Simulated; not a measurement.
# Hg2Sb4S8, PBE: a self-consistent calculation at fixed positions

Program: an electronic-structure code (development build), plane waves with its own PAW datasets. The cell is a known structure type with other elements put in, then strained and with its atoms displaced. It was generated, and needn't be a real material.

## Input

Lengths are in Å, energies in eV and positions fractional. Keys for the starting density, mixing and convergence are left out.

```yaml
crystal:
  lattice:
    - [0.110171, 5.488359, 5.336603]
    - [5.68269, -0.100857, 5.547631]
    - [5.608704, 5.625401, -0.026871]
  atoms:
    - { symbol: Hg, position: [0.019926, 0.97974, 0.034937] }
    - { symbol: Hg, position: [0.275921, 0.207967, 0.262777] }
    - { symbol: Sb, position: [0.629718, 0.624964, 0.663677] }
    - { symbol: Sb, position: [0.164319, 0.619844, 0.609473] }
    - { symbol: Sb, position: [0.640866, 0.631816, 0.120654] }
    - { symbol: Sb, position: [0.620226, 0.140951, 0.649029] }
    - { symbol: S, position: [0.392286, 0.392625, 0.390117] }
    - { symbol: S, position: [0.437556, 0.866015, 0.851889] }
    - { symbol: S, position: [0.378301, 0.417999, 0.806705] }
    - { symbol: S, position: [0.826919, 0.39348, 0.883978] }
    - { symbol: S, position: [0.839535, 0.384803, 0.352064] }
    - { symbol: S, position: [0.86476, 0.869149, 0.873286] }
    - { symbol: S, position: [0.379197, 0.823941, 0.413148] }
    - { symbol: S, position: [0.84514, 0.846454, 0.450058] }
kpoints:
  mp_grid: { grid: [3, 3, 3], shift: [0.5, 0.5, 0.0] }
magnetization:
  spin_polarized: false
scf:
  occupations: { method: fermi_dirac }
  lower_state_search: "off"
hamiltonian:
  pseudopotentials: { kind: paw }
  xc: pbe
basis:
  ecutwfc: 420
```

## Result

- Free energy: -60779.5739 eV per cell, -4341.3981 eV per atom (its zero depends on the PAW datasets)
- Energy extrapolated to zero smearing: -60779.4867 eV per cell
- Valence electrons: 148
- k-points at the start of the run: 14
- Spin: not polarised

Electrons near each atom are the smooth valence density's integral over a sphere (radii in Å: Hg 1.40, Sb 1.40, S 1.32). The spheres may overlap, only waves up to 11 Å⁻¹ are summed, and the values aren't ionic charges.

| Atom | Electrons |
|---|---|
| Hg 1 | 18.45 |
| Hg 2 | 18.45 |
| Sb 3 | 13.25 |
| Sb 4 | 13.32 |
| Sb 5 | 13.09 |
| Sb 6 | 13.05 |
| S 7 | 5.34 |
| S 8 | 5.46 |
| S 9 | 5.54 |
| S 10 | 5.36 |
| S 11 | 5.35 |
| S 12 | 5.31 |
| S 13 | 5.48 |
| S 14 | 5.39 |

Long-wave Fourier components of the smooth valence density, as its integral over the cell times exp(-iG·r), in electrons:

| h k l | d, Å | Re | Im |
|---|---|---|---|
| 0 1 0 | 6.558 | -1.10 | 6.63 |
| 0 0 1 | 6.440 | -3.01 | 3.48 |
| 1 1 1 | 6.399 | -6.82 | -6.45 |
| 1 0 0 | 6.230 | -9.55 | 2.06 |
| 1 0 1 | 5.603 | -0.77 | -0.61 |
| 0 1 1 | 5.588 | 0.43 | -4.52 |
| 1 1 0 | 5.449 | 3.09 | -1.87 |
| 0 1 -1 | 3.994 | 30.3 | 9.54 |
| 1 1 2 | 3.972 | 30.3 | -3.01 |
| 1 2 1 | 3.969 | 30.5 | 6.26 |
| 1 -1 0 | 3.942 | 29.5 | -7.91 |
| 1 0 -1 | 3.838 | 30.9 | 12.2 |
| 2 1 1 | 3.825 | 30.2 | -1.05 |
| 1 -1 1 | 3.414 | 16.8 | -30.1 |

This state isn't known to be the ground state.
